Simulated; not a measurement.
# GeCu2Se4Cd, r2SCAN with spin-orbit coupling: a self-consistent calculation at fixed positions

Program: an electronic-structure code (development build), plane waves with its own PAW datasets. The cell is strained, with displaced atoms. It was generated, and needn't be a real material.

## Input

Lengths are in Å, energies in eV and positions fractional. Keys for the starting density, mixing and convergence are left out.

```yaml
crystal:
  lattice:
    - [-0.010881, 5.625732, -0.022143]
    - [5.537392, -0.010881, 0.052535]
    - [2.712746, 2.828715, -5.427149]
  atoms:
    - { symbol: Ge, position: [0.457076, 0.49893, 0.028225] }
    - { symbol: Cu, position: [0.231143, 0.750634, 0.512748] }
    - { symbol: Cu, position: [0.73306, 0.259643, 0.478513] }
    - { symbol: Se, position: [0.39519, 0.401876, 0.730598] }
    - { symbol: Se, position: [0.600428, 0.133098, 0.290565] }
    - { symbol: Se, position: [0.923669, 0.876806, 0.725755] }
    - { symbol: Se, position: [0.148837, 0.610261, 0.276172] }
    - { symbol: Cd, position: [0.025291, 0.992965, 0.013137] }
kpoints:
  mp_grid: { grid: [4, 4, 4], shift: [0.5, 0.0, 0.5] }
magnetization:
  noncollinear: true
  spin_orbit: true
scf:
  occupations: { method: gaussian, width: 0.0137 }
hamiltonian:
  pseudopotentials: { kind: paw_fr }
  xc: r2scan
basis:
  ecutwfc: 500
```

## Result

- Free energy: -47719.7353 eV per cell, -5964.9669 eV per atom (its zero depends on the PAW datasets)
- Energy extrapolated to zero smearing: -47719.7353 eV per cell
- Valence electrons: 136
- k-points at the start of the run: 32
- Spin: spinor wavefunctions, with every site's spin moment under 0.01 μB

Electrons near each atom are the smooth valence density's integral over a sphere (radii in Å: Ge 1.40, Cu 1.40, Se 1.40, Cd 1.40). The spheres may overlap, only waves up to 11 Å⁻¹ are summed, and the values aren't ionic charges.

| Atom | Electrons |
|---|---|
| Ge 1 | 13.15 |
| Cu 2 | 19.22 |
| Cu 3 | 19.00 |
| Se 4 | 15.26 |
| Se 5 | 15.46 |
| Se 6 | 15.38 |
| Se 7 | 15.55 |
| Cd 8 | 18.95 |

Long-wave Fourier components of the smooth valence density, as its integral over the cell times exp(-iG·r), in electrons:

| h k l | d, Å | Re | Im |
|---|---|---|---|
| 0 0 1 | 5.441 | -14.8 | -4.06 |
| 1 0 1 | 5.013 | 8.09 | -0.82 |
| 1 0 0 | 4.982 | 3.96 | -10.7 |
| 0 1 0 | 4.973 | 1.45 | 0.94 |
| 0 1 1 | 4.898 | -0.99 | 2.11 |
| 1 -1 0 | 3.954 | -6.08 | -7.66 |
| 1 1 1 | 3.939 | -6.02 | -5.88 |
| 1 -1 1 | 3.228 | 57.7 | 46.4 |
| 1 1 0 | 3.203 | 59.7 | 47.8 |
| 1 1 2 | 3.179 | 43.0 | -44.1 |
| 1 -1 -1 | 3.170 | 50.6 | -36.8 |
| 0 1 -1 | 3.061 | 9.66 | 0.14 |
| 1 0 2 | 3.060 | -2.45 | -3.20 |
| 1 0 -1 | 3.038 | 3.10 | -8.82 |

This state isn't known to be the ground state.
